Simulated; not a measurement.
# CoNiMn, PBE: a self-consistent calculation at fixed positions

Program: an electronic-structure code (development build), plane waves with its own PAW datasets. The cell is a known structure type with other elements put in, at an estimated volume. It was generated, and needn't be a real material.

## Input

Lengths are in Å, energies in eV and positions fractional. Keys for the starting density, mixing and convergence are left out.

```yaml
crystal:
  lattice:
    - [2.58570286, 0.0, 0.0]
    - [-1.29285143, 2.23928436, 0.0]
    - [0.0, 0.0, 6.33352401]
  atoms:
    - { symbol: Co, position: [0.0, 0.0, 0.0], spin: 1.95, spin_axis: [-0.36634, -0.62592, 0.68849] }
    - { symbol: Ni, position: [0.333333333, 0.666666667, 0.333333333], spin: 1.3, spin_axis: [0.12468, 0.97813, 0.1665] }
    - { symbol: Mn, position: [0.666666667, 0.333333333, 0.666666667], spin: 2.93, spin_axis: [0.99938, 0.02727, -0.02212] }
kpoints:
  mp_grid: { grid: [8, 8, 3], shift: [0.0, 0.0, 0.5] }
magnetization:
  noncollinear: true
  spin_orbit: false
scf:
  occupations: { method: fermi_dirac, width: 0.0565 }
hamiltonian:
  pseudopotentials: { kind: paw }
  xc: pbe
basis:
  ecutwfc: 420
```

## Result

The moments were held by a constraint that the input above leaves out: spin_locking {"lock_directions": true}.

- Free energy: -14864.1909 eV per cell, -4954.7303 eV per atom (its zero depends on the PAW datasets)
- Energy extrapolated to zero smearing: -14864.1622 eV per cell
- Valence electrons: 50
- k-points at the start of the run: 45
- Spin: spinor wavefunctions
- Total spin moment of the cell: about (1.3, -0.9, 1.0) μB

Electrons near each atom are the smooth valence density's integral over a sphere (radii in Å: Co 1.39, Ni 1.38, Mn 1.40). The spheres may overlap, only waves up to 11 Å⁻¹ are summed, and the values aren't ionic charges. The spin moments are the program's own, under a smooth weight round each atom that overlaps its neighbours', so an atom can show some of a neighbour's spin and they needn't add up to the total.

| Atom | Electrons | Spin moment (x, y, z), μB |
|---|---|---|
| Co 1 | 16.74 | -0.55, -0.96, 1.05 |
| Ni 2 | 17.77 | 0.02, 0.00, 0.00 |
| Mn 3 | 14.72 | 1.77, 0.05, -0.04 |

Long-wave Fourier components of the smooth valence density, as its integral over the cell times exp(-iG·r), in electrons:

| h k l | d, Å | Re | Im |
|---|---|---|---|
| 0 0 1 | 6.333 | 0.52 | -2.69 |
| 0 0 2 | 3.167 | 0.56 | 2.80 |
| 0 1 0 | 2.239 | 0.58 | 2.69 |
| 1 0 0 | 2.239 | 0.58 | -2.69 |
| 1 -1 0 | 2.239 | 0.58 | 2.69 |
| 0 1 1 | 2.111 | 28.7 | 0.00 |
| 0 1 -1 | 2.111 | 0.58 | -2.67 |
| 1 0 1 | 2.111 | 0.58 | 2.67 |
| 1 0 -1 | 2.111 | 28.7 | 0.00 |
| 1 -1 1 | 2.111 | 28.7 | 0.00 |
| 1 -1 -1 | 2.111 | 0.58 | -2.67 |
| 0 0 3 | 2.111 | 28.7 | -0.01 |
| 0 1 2 | 1.828 | 0.57 | -2.49 |
| 0 1 -2 | 1.828 | 25.2 | 0.00 |
